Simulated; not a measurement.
# H3Tl2Ce3, PBE: a self-consistent calculation at fixed positions

Program: an electronic-structure code (development build), plane waves with its own PAW datasets. The cell is a crystal's, with a point defect. It was generated, and needn't be a real material.

## Input

Lengths are in Å, energies in eV and positions fractional. Keys for the starting density, mixing and convergence are left out.

```yaml
crystal:
  lattice:
    - [7.351147, -0.24664, 0.042375]
    - [-3.88917, 6.704617, -0.191005]
    - [0.02142, -0.09912, 4.08222]
  atoms:
    - { symbol: H, position: [0.005554, 0.992679, 0.51904] }
    - { symbol: Tl, position: [0.766139, 0.748345, 0.030229] }
    - { symbol: Tl, position: [0.016389, 0.237361, 0.993903] }
    - { symbol: H, position: [0.328271, 0.664982, 0.994514] }
    - { symbol: H, position: [0.675795, 0.338558, 0.987058] }
    - { symbol: Ce, position: [0.559635, 0.984659, 0.505393] }
    - { symbol: Ce, position: [0.411532, 0.401633, 0.515903] }
    - { symbol: Ce, position: [0.995281, 0.576629, 0.491248] }
kpoints:
  mp_grid: { grid: [3, 3, 5], shift: [0.5, 0.5, 0.5] }
magnetization:
  spin_polarized: false
scf:
  occupations: { method: fermi_dirac }
  lower_state_search: "off"
hamiltonian:
  pseudopotentials: { kind: paw }
  xc: pbe
basis:
  ecutwfc: 420
```

## Result

- Free energy: -42660.6312 eV per cell, -5332.5789 eV per atom (its zero depends on the PAW datasets)
- Energy extrapolated to zero smearing: -42660.1468 eV per cell
- Valence electrons: 65
- k-points at the start of the run: 23
- Spin: not polarised

Electrons near each atom are the smooth valence density's integral over a sphere (radii in Å: H 0.66, Tl 1.40, Ce 1.40). The spheres may overlap, only waves up to 11 Å⁻¹ are summed, and the values aren't ionic charges.

| Atom | Electrons |
|---|---|
| H 1 | 0.52 |
| Tl 2 | 11.33 |
| Tl 3 | 11.36 |
| H 4 | 0.54 |
| H 5 | 0.54 |
| Ce 6 | 9.25 |
| Ce 7 | 9.29 |
| Ce 8 | 9.28 |

Long-wave Fourier components of the smooth valence density, as its integral over the cell times exp(-iG·r), in electrons:

| h k l | d, Å | Re | Im |
|---|---|---|---|
| 1 -1 0 | 6.593 | 5.91 | 8.83 |
| 0 1 0 | 6.564 | -6.01 | -0.11 |
| 1 0 0 | 6.234 | 4.99 | 8.62 |
| 0 0 1 | 4.078 | -1.69 | -0.62 |
| 1 -2 0 | 3.872 | -14.0 | 6.46 |
| 2 -1 0 | 3.670 | 0.02 | 5.40 |
| 1 1 0 | 3.655 | -14.9 | 2.19 |
| 0 1 -1 | 3.544 | 0.80 | -0.12 |
| 1 -1 1 | 3.520 | 11.6 | 6.85 |
| 1 0 -1 | 3.439 | 9.78 | 8.33 |
| 1 -1 -1 | 3.419 | 12.4 | 8.09 |
| 0 1 1 | 3.390 | 5.19 | 0.05 |
| 1 0 1 | 3.388 | 13.0 | 6.70 |
| 2 -2 0 | 3.296 | 11.3 | 0.38 |

This state isn't known to be the ground state.
